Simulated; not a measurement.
# Sn2, PBE: a self-consistent calculation at fixed positions

Program: an electronic-structure code (development build), plane waves with its own PAW datasets. The system is an isolated atom, molecule or cluster in a periodic box.

## Input

Lengths are in Å, energies in eV and positions fractional. Keys for the starting density, mixing and convergence are left out.

```yaml
crystal:
  lattice:
    - [7.628478, 0.0, 0.0]
    - [0.0, 12.146276, 0.0]
    - [0.0, 0.0, 8.254194]
  atoms:
    - { symbol: Sn, position: [0.148209, 0.902241, 0.757593] }
    - { symbol: Sn, position: [0.033075, 0.624525, 0.721831] }
kpoints:
  mp_grid: { grid: [1, 1, 1], shift: [0.0, 0.0, 0.0] }
magnetization:
  spin_polarized: false
scf:
  occupations: { method: fermi_dirac }
  lower_state_search: "off"
hamiltonian:
  pseudopotentials: { kind: paw }
  xc: pbe
basis:
  ecutwfc: 420
```

## Result

- Free energy: -12043.6460 eV per cell, -6021.8230 eV per atom (its zero depends on the PAW datasets)
- Energy extrapolated to zero smearing: -12043.4993 eV per cell
- Valence electrons: 28
- k-points at the start of the run: 1
- Spin: not polarised

Electrons near each atom are the smooth valence density's integral over a sphere (radii in Å: Sn 1.40). The spheres may overlap, only waves up to 11 Å⁻¹ are summed, and the values aren't ionic charges.

| Atom | Electrons |
|---|---|
| Sn 1 | 11.95 |
| Sn 2 | 11.95 |

Long-wave Fourier components of the smooth valence density, as its integral over the cell times exp(-iG·r), in electrons:

| h k l | d, Å | Re | Im |
|---|---|---|---|
| 0 1 0 | 12.146 | 1.45 | 17.2 |
| 0 0 1 | 8.254 | -1.64 | 25.3 |
| 1 0 0 | 7.628 | 19.9 | -12.7 |
| 0 1 1 | 6.827 | -13.6 | 0.26 |
| 0 1 -1 | 6.827 | 17.6 | -2.64 |
| 1 1 0 | 6.460 | 4.89 | 6.38 |
| 1 -1 0 | 6.460 | -9.88 | -18.7 |
| 0 2 0 | 6.073 | 3.88 | -0.66 |
| 1 0 1 | 5.602 | 10.0 | 18.1 |
| 1 0 -1 | 5.602 | -13.4 | -18.2 |
| 1 1 1 | 5.087 | -4.16 | 2.78 |
| 1 1 -1 | 5.087 | 7.32 | -6.40 |
| 1 -1 1 | 5.087 | 18.9 | -8.45 |
| 1 -1 -1 | 5.087 | -15.5 | 9.53 |

This state isn't known to be the ground state.
